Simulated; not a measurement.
# MnAu2, r2SCAN: a self-consistent calculation at fixed positions

Program: an electronic-structure code (development build), plane waves with its own PAW datasets. The cell is a known structure type with other elements put in, at an estimated volume. It was generated, and needn't be a real material.

## Input

Lengths are in Å, energies in eV and positions fractional. Keys for the starting density, mixing and convergence are left out.

```yaml
crystal:
  lattice:
    - [3.318839, 0.0, 0.0]
    - [-1.65942, 2.874201, 0.0]
    - [0.0, 0.0, 5.377909]
  atoms:
    - { symbol: Mn, position: [0.0, 0.0, 0.0] }
    - { symbol: Au, position: [0.33333, 0.66667, 0.25] }
    - { symbol: Au, position: [0.66667, 0.33333, 0.75] }
kpoints:
  mp_grid: { grid: [6, 6, 4], shift: [0.0, 0.0, 0.5] }
magnetization:
  spin_polarized: false
scf:
  occupations: { method: cold, width: 0.0113 }
  lower_state_search: "off"
hamiltonian:
  pseudopotentials: { kind: paw }
  xc: r2scan
basis:
  ecutwfc: 500
```

## Result

- Free energy: -30226.9892 eV per cell, -10075.6631 eV per atom (its zero depends on the PAW datasets)
- Energy extrapolated to zero smearing: -30226.9892 eV per cell
- Valence electrons: 53
- k-points at the start of the run: 20
- Spin: not polarised

Electrons near each atom are the smooth valence density's integral over a sphere (radii in Å: Mn 1.40, Au 1.40). The spheres may overlap, only waves up to 11 Å⁻¹ are summed, and the values aren't ionic charges.

| Atom | Electrons |
|---|---|
| Mn 1 | 15.48 |
| Au 2 | 18.08 |
| Au 3 | 18.08 |

Long-wave Fourier components of the smooth valence density, as its integral over the cell times exp(-iG·r), in electrons:

| h k l | d, Å | Re | Im |
|---|---|---|---|
| 0 0 1 | 5.378 | 13.2 | 0.00 |
| 0 1 0 | 2.874 | -1.10 | 0.00 |
| 1 0 0 | 2.874 | -1.10 | 0.00 |
| 1 -1 0 | 2.874 | -1.10 | 0.00 |
| 0 0 2 | 2.689 | -11.4 | 0.00 |
| 0 1 1 | 2.535 | 26.3 | 0.00 |
| 0 1 -1 | 2.535 | -7.89 | 0.00 |
| 1 0 1 | 2.535 | -7.89 | 0.00 |
| 1 0 -1 | 2.535 | 26.3 | 0.00 |
| 1 -1 1 | 2.535 | 26.3 | 0.00 |
| 1 -1 -1 | 2.535 | -7.89 | 0.00 |
| 0 1 2 | 1.964 | 14.2 | 0.00 |
| 0 1 -2 | 1.964 | 14.1 | 0.00 |
| 1 0 2 | 1.964 | 14.1 | 0.00 |

This state isn't known to be the ground state.
